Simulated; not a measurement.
# LuBrO3, LDA: a self-consistent calculation at fixed positions

Program: an electronic-structure code (development build), plane waves with its own PAW datasets. The cell is a known structure type with other elements put in, then strained and with its atoms displaced. It was generated, and needn't be a real material.

## Input

Lengths are in Å, energies in eV and positions fractional. Keys for the starting density, mixing and convergence are left out.

```yaml
crystal:
  lattice:
    - [4.298703, 0.003966, -0.003827]
    - [0.303821, 4.206259, 0.001966]
    - [0.296313, 0.276768, 4.243488]
  atoms:
    - { symbol: Lu, position: [0.994792, 0.982741, 0.000665] }
    - { symbol: Br, position: [0.50124, 0.506661, 0.499313] }
    - { symbol: O, position: [0.588383, 0.574027, 0.123803] }
    - { symbol: O, position: [0.127296, 0.591265, 0.583201] }
    - { symbol: O, position: [0.568636, 0.124167, 0.589348] }
kpoints:
  mp_grid: { grid: [4, 4, 4], shift: [0.5, 0.0, 0.0] }
magnetization:
  spin_polarized: false
scf:
  occupations: { method: fermi_dirac, width: 0.0766 }
  lower_state_search: "off"
hamiltonian:
  pseudopotentials: { kind: paw }
  xc: lda
basis:
  ecutwfc: 420
```

## Result

- Free energy: -18844.7740 eV per cell, -3768.9548 eV per atom (its zero depends on the PAW datasets)
- Energy extrapolated to zero smearing: -18844.7391 eV per cell
- Valence electrons: 50
- k-points at the start of the run: 32
- Spin: not polarised

Electrons near each atom are the smooth valence density's integral over a sphere (radii in Å: Lu 1.40, Br 1.40, O 0.95). The spheres may overlap, only waves up to 11 Å⁻¹ are summed, and the values aren't ionic charges.

| Atom | Electrons |
|---|---|
| Lu 1 | 22.62 |
| Br 2 | 8.67 |
| O 3 | 5.77 |
| O 4 | 5.75 |
| O 5 | 5.75 |

Long-wave Fourier components of the smooth valence density, as its integral over the cell times exp(-iG·r), in electrons:

| h k l | d, Å | Re | Im |
|---|---|---|---|
| 1 0 0 | 4.279 | 10.5 | 1.92 |
| 0 0 1 | 4.244 | 10.8 | 1.66 |
| 0 1 0 | 4.197 | 10.5 | 3.86 |
| 1 0 1 | 3.114 | 20.4 | 5.43 |
| 1 1 0 | 3.104 | 19.7 | 7.06 |
| 0 1 1 | 3.087 | 19.4 | 6.29 |
| 1 0 -1 | 2.921 | 15.3 | 1.40 |
| 1 -1 0 | 2.898 | 15.2 | -2.09 |
| 0 1 -1 | 2.891 | 15.1 | 1.15 |
| 1 1 1 | 2.627 | 10.7 | -9.24 |
| 1 1 -1 | 2.399 | 22.1 | -3.67 |
| 1 -1 -1 | 2.396 | 21.9 | 5.24 |
| 1 -1 1 | 2.391 | 21.9 | -7.35 |
| 2 0 0 | 2.139 | 17.9 | -7.92 |

This state isn't known to be the ground state.
